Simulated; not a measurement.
# In4O8Cd2, PBE: a self-consistent calculation at fixed positions

Program: an electronic-structure code (development build), plane waves with its own PAW datasets. The cell matches entry 8104161 of the Crystallography Open Database, at 1.026 times its volume per atom.

## Input

Lengths are in Å, energies in eV and positions fractional. Keys for the starting density, mixing and convergence are left out.

```yaml
crystal:
  lattice:
    - [0.0, 4.621581, 4.621581]
    - [4.621581, 0.0, 4.621581]
    - [4.621581, 4.621581, 0.0]
  atoms:
    - { symbol: In, position: [0.625, 0.625, 0.625] }
    - { symbol: In, position: [0.125, 0.625, 0.625] }
    - { symbol: In, position: [0.625, 0.625, 0.125] }
    - { symbol: In, position: [0.625, 0.125, 0.625] }
    - { symbol: O, position: [0.865, 0.865, 0.865] }
    - { symbol: O, position: [0.845, 0.385, 0.385] }
    - { symbol: O, position: [0.865, 0.865, 0.405] }
    - { symbol: O, position: [0.385, 0.845, 0.385] }
    - { symbol: O, position: [0.405, 0.865, 0.865] }
    - { symbol: O, position: [0.385, 0.385, 0.385] }
    - { symbol: O, position: [0.865, 0.405, 0.865] }
    - { symbol: O, position: [0.385, 0.385, 0.845] }
    - { symbol: Cd, position: [0.0, 0.0, 0.0] }
    - { symbol: Cd, position: [0.25, 0.25, 0.25] }
kpoints:
  mp_grid: { grid: [4, 4, 4], shift: [0.0, 0.0, 0.0] }
magnetization:
  spin_polarized: false
scf:
  occupations: { method: fermi_dirac }
  lower_state_search: "off"
hamiltonian:
  pseudopotentials: { kind: paw }
  xc: pbe
basis:
  ecutwfc: 420
```

## Result

- Free energy: -43439.9058 eV per cell, -3102.8504 eV per atom (its zero depends on the PAW datasets)
- Energy extrapolated to zero smearing: -43439.9045 eV per cell
- Valence electrons: 140
- k-points at the start of the run: 8
- Spin: not polarised

Electrons near each atom are the smooth valence density's integral over a sphere (radii in Å: In 1.40, O 0.95, Cd 1.40). The spheres may overlap, only waves up to 11 Å⁻¹ are summed, and the values aren't ionic charges.

| Atom | Electrons |
|---|---|
| In 1 | 11.56 |
| In 2 | 11.56 |
| In 3 | 11.56 |
| In 4 | 11.56 |
| O 5 | 5.65 |
| O 6 | 5.65 |
| O 7 | 5.65 |
| O 8 | 5.65 |
| O 9 | 5.65 |
| O 10 | 5.65 |
| O 11 | 5.65 |
| O 12 | 5.65 |
| Cd 13 | 18.83 |
| Cd 14 | 18.83 |

Long-wave Fourier components of the smooth valence density, as its integral over the cell times exp(-iG·r), in electrons:

| h k l | d, Å | Re | Im |
|---|---|---|---|
| 0 0 1 | 5.337 | -0.56 | 0.56 |
| 0 1 0 | 5.337 | -0.56 | 0.56 |
| 1 0 0 | 5.337 | -0.56 | 0.56 |
| 1 1 1 | 5.337 | -0.56 | -0.56 |
| 0 1 -1 | 3.268 | 28.9 | 0.00 |
| 1 0 -1 | 3.268 | 28.9 | 0.00 |
| 1 1 2 | 3.268 | 28.9 | 0.00 |
| 1 -1 0 | 3.268 | 28.9 | 0.00 |
| 1 2 1 | 3.268 | 28.9 | 0.00 |
| 2 1 1 | 3.268 | 28.9 | 0.00 |
| 1 1 -1 | 2.787 | 22.0 | -22.0 |
| 1 2 0 | 2.787 | 22.0 | 22.0 |
| 2 1 0 | 2.787 | 22.0 | 22.0 |
| 2 2 1 | 2.787 | 22.0 | -22.0 |

This state isn't known to be the ground state.
